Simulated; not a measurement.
# S8Bi2, PBE: a self-consistent calculation at fixed positions

Program: an electronic-structure code (development build), plane waves with its own PAW datasets. The cell is a known structure type with other elements put in, at an estimated volume. It was generated, and needn't be a real material.

## Input

Lengths are in Å, energies in eV and positions fractional. Keys for the starting density, mixing and convergence are left out.

```yaml
crystal:
  lattice:
    - [-4.100382, 4.100382, 3.661807]
    - [4.100382, -4.100382, 3.661807]
    - [4.100382, 4.100382, -3.661807]
  atoms:
    - { symbol: S, position: [0.352, 0.795, 0.557] }
    - { symbol: S, position: [0.795, 0.738, 0.443] }
    - { symbol: S, position: [0.738, 0.795, 0.943] }
    - { symbol: S, position: [0.795, 0.352, 0.057] }
    - { symbol: S, position: [0.648, 0.205, 0.443] }
    - { symbol: S, position: [0.205, 0.648, 0.943] }
    - { symbol: S, position: [0.262, 0.205, 0.057] }
    - { symbol: S, position: [0.205, 0.262, 0.557] }
    - { symbol: Bi, position: [0.125, 0.875, 0.25] }
    - { symbol: Bi, position: [0.875, 0.125, 0.75] }
kpoints:
  mp_grid: { grid: [4, 4, 3], shift: [0.5, 0.5, 0.5] }
magnetization:
  spin_polarized: false
scf:
  occupations: { method: fermi_dirac }
  lower_state_search: "off"
hamiltonian:
  pseudopotentials: { kind: paw }
  xc: pbe
basis:
  ecutwfc: 420
```

## Result

- Free energy: -32000.7296 eV per cell, -3200.0730 eV per atom (its zero depends on the PAW datasets)
- Energy extrapolated to zero smearing: -32000.5054 eV per cell
- Valence electrons: 78
- k-points at the start of the run: 16
- Spin: not polarised

Electrons near each atom are the smooth valence density's integral over a sphere (radii in Å: S 1.32, Bi 1.40). The spheres may overlap, only waves up to 11 Å⁻¹ are summed, and the values aren't ionic charges.

| Atom | Electrons |
|---|---|
| S 1 | 5.01 |
| S 2 | 5.01 |
| S 3 | 5.01 |
| S 4 | 5.01 |
| S 5 | 5.01 |
| S 6 | 5.01 |
| S 7 | 5.01 |
| S 8 | 5.01 |
| Bi 9 | 12.78 |
| Bi 10 | 12.78 |

Long-wave Fourier components of the smooth valence density, as its integral over the cell times exp(-iG·r), in electrons:

| h k l | d, Å | Re | Im |
|---|---|---|---|
| 0 1 0 | 5.463 | 15.7 | 0.00 |
| 0 1 -1 | 5.463 | -15.7 | 0.00 |
| 1 0 0 | 5.463 | 15.7 | 0.00 |
| 1 0 -1 | 5.463 | 15.7 | 0.00 |
| 1 -1 1 | 4.100 | -23.7 | 0.00 |
| 1 -1 -1 | 4.100 | 23.7 | 0.00 |
| 0 1 1 | 3.279 | 5.71 | 0.00 |
| 0 1 -2 | 3.279 | -5.71 | 0.00 |
| 1 0 1 | 3.279 | -5.71 | 0.00 |
| 1 0 -2 | 3.279 | -5.71 | 0.00 |
| 1 -2 0 | 3.279 | -5.71 | 0.00 |
| 1 -2 1 | 3.279 | -5.71 | 0.00 |
| 2 -1 0 | 3.279 | -5.71 | 0.00 |
| 2 -1 -1 | 3.279 | 5.71 | 0.00 |

This state isn't known to be the ground state.
